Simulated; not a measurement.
# Nd3Pd3Cd3, a composed functional: a self-consistent calculation at fixed positions

Program: an electronic-structure code (development build), plane waves with its own PAW datasets. The cell is a known structure type with other elements put in, then strained and with its atoms displaced. It was generated, and needn't be a real material.

## Input

Lengths are in Å, energies in eV and positions fractional. Keys for the starting density, mixing and convergence are left out.

```yaml
crystal:
  lattice:
    - [3.497153, 6.429896, -0.035079]
    - [-3.846135, 6.631381, 0.121139]
    - [-0.080721, 0.025674, 4.069814]
  atoms:
    - { symbol: Nd, position: [0.615989, 0.399252, 0.981594] }
    - { symbol: Nd, position: [0.427696, 0.007051, 0.978293] }
    - { symbol: Nd, position: [0.026136, 0.597758, 0.003083] }
    - { symbol: Pd, position: [0.008932, 0.990406, 0.014345] }
    - { symbol: Pd, position: [0.662674, 0.659522, 0.468943] }
    - { symbol: Pd, position: [0.316365, 0.3434, 0.493346] }
    - { symbol: Cd, position: [0.241473, 0.752471, 0.492058] }
    - { symbol: Cd, position: [0.748356, 0.001308, 0.525512] }
    - { symbol: Cd, position: [0.007492, 0.257251, 0.492501] }
kpoints:
  mp_grid: { grid: [3, 3, 5], shift: [0.0, 0.5, 0.0] }
magnetization:
  spin_polarized: false
scf:
  occupations: { method: cold, width: 0.1421 }
hamiltonian:
  pseudopotentials: { kind: paw }
  xc: { exchange: r2scan, correlation: pbe }
basis:
  ecutwfc: 500
```

## Result

- Free energy: -67787.8640 eV per cell, -7531.9849 eV per atom (its zero depends on the PAW datasets)
- Energy extrapolated to zero smearing: -67787.8238 eV per cell
- Valence electrons: 156
- k-points at the start of the run: 23
- Spin: not polarised

Electrons near each atom are the smooth valence density's integral over a sphere (radii in Å: Nd 1.40, Pd 1.40, Cd 1.40). The spheres may overlap, only waves up to 11 Å⁻¹ are summed, and the values aren't ionic charges.

| Atom | Electrons |
|---|---|
| Nd 1 | 11.55 |
| Nd 2 | 11.55 |
| Nd 3 | 11.60 |
| Pd 4 | 17.47 |
| Pd 5 | 17.38 |
| Pd 6 | 17.47 |
| Cd 7 | 18.96 |
| Cd 8 | 18.94 |
| Cd 9 | 18.91 |

Long-wave Fourier components of the smooth valence density, as its integral over the cell times exp(-iG·r), in electrons:

| h k l | d, Å | Re | Im |
|---|---|---|---|
| 0 1 0 | 6.543 | 8.88 | 0.34 |
| 1 1 0 | 6.523 | 9.51 | 2.35 |
| 1 0 0 | 6.249 | 12.5 | -1.99 |
| 0 0 1 | 4.067 | -34.8 | -1.54 |
| 1 2 0 | 3.832 | 11.7 | 19.7 |
| 1 -1 0 | 3.665 | 11.7 | 14.4 |
| 2 1 0 | 3.655 | 19.0 | -9.02 |
| 0 1 1 | 3.521 | 10.6 | 3.88 |
| 1 1 1 | 3.469 | 3.12 | 1.33 |
| 1 0 -1 | 3.455 | 6.24 | 3.72 |
| 1 1 -1 | 3.434 | 11.5 | 2.16 |
| 0 1 -1 | 3.391 | 5.57 | -2.74 |
| 1 0 1 | 3.364 | 2.85 | -0.52 |
| 0 2 0 | 3.272 | -0.04 | 2.62 |

This state isn't known to be the ground state.
